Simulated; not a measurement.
# Pb3I6, a composed functional: a self-consistent calculation at fixed positions

Program: an electronic-structure code (development build), plane waves with its own PAW datasets. The cell is strained, with displaced atoms. It was generated, and needn't be a real material.

## Input

Lengths are in Å, energies in eV and positions fractional. Keys for the starting density, mixing and convergence are left out.

```yaml
crystal:
  lattice:
    - [4.657097, -0.014926, 0.00949]
    - [-2.341475, 4.030791, -0.009426]
    - [0.0436, -0.024834, 21.35488]
  atoms:
    - { symbol: Pb, position: [0.973948, 0.001951, 0.99868] }
    - { symbol: Pb, position: [0.010501, 0.091512, 0.325541] }
    - { symbol: Pb, position: [0.627744, 0.369221, 0.669268] }
    - { symbol: I, position: [0.98702, 0.051134, 0.586904] }
    - { symbol: I, position: [0.314077, 0.73991, 0.102418] }
    - { symbol: I, position: [0.728516, 0.377686, 0.914708] }
    - { symbol: I, position: [0.1579, 0.536433, 0.751025] }
    - { symbol: I, position: [0.613541, 0.20552, 0.25796] }
    - { symbol: I, position: [0.246442, 0.665085, 0.419111] }
kpoints:
  mp_grid: { grid: [3, 3, 1], shift: [0, 0, 0] }
magnetization:
  spin_polarized: false
scf:
  occupations: { method: fermi_dirac, width: 0.0129 }
hamiltonian:
  pseudopotentials: { kind: paw }
  xc:
    exchange: pbe
    correlation: pbe
    exx: { coeff: 0.1, omega: 0.111 }
basis:
  ecutwfc: 420
```

## Result

The hybrid ran on the mesh above. Its free energy and density were then corrected to a 5×5×1 mesh, by adding the change that a PBE run showed between the two meshes.

- Free energy: -80816.2374 eV per cell, -8979.5819 eV per atom (its zero depends on the PAW datasets)
- Valence electrons: 144
- k-points at the start of the run: 5
- Spin: not polarised

Electrons near each atom are the smooth valence density's integral over a sphere (radii in Å: Pb 1.40, I 1.40). The spheres may overlap, only waves up to 11 Å⁻¹ are summed, and the values aren't ionic charges.

| Atom | Electrons |
|---|---|
| Pb 1 | 11.78 |
| Pb 2 | 12.00 |
| Pb 3 | 11.89 |
| I 4 | 15.09 |
| I 5 | 15.05 |
| I 6 | 15.09 |
| I 7 | 15.15 |
| I 8 | 15.23 |
| I 9 | 15.07 |

Long-wave Fourier components of the smooth valence density, as its integral over the cell times exp(-iG·r), in electrons:

| h k l | d, Å | Re | Im |
|---|---|---|---|
| 0 0 1 | 21.355 | -1.13 | -1.05 |
| 0 0 2 | 10.677 | -5.45 | -0.38 |
| 0 0 3 | 7.118 | 32.5 | 2.06 |
| 0 0 4 | 5.339 | -3.61 | 1.98 |
| 0 0 5 | 4.271 | -7.34 | 4.37 |
| 1 -1 0 | 4.042 | -20.4 | 5.16 |
| 0 1 0 | 4.023 | -2.05 | -10.8 |
| 1 0 0 | 4.019 | 15.7 | -5.17 |
| 1 -1 1 | 3.975 | -3.62 | -1.22 |
| 1 -1 -1 | 3.968 | -15.0 | -16.9 |
| 0 1 -1 | 3.955 | -10.0 | 25.5 |
| 0 1 1 | 3.952 | 1.60 | -20.2 |
| 1 0 1 | 3.952 | -15.0 | 19.9 |
| 1 0 -1 | 3.948 | 0.09 | -1.13 |

This state isn't known to be the ground state.
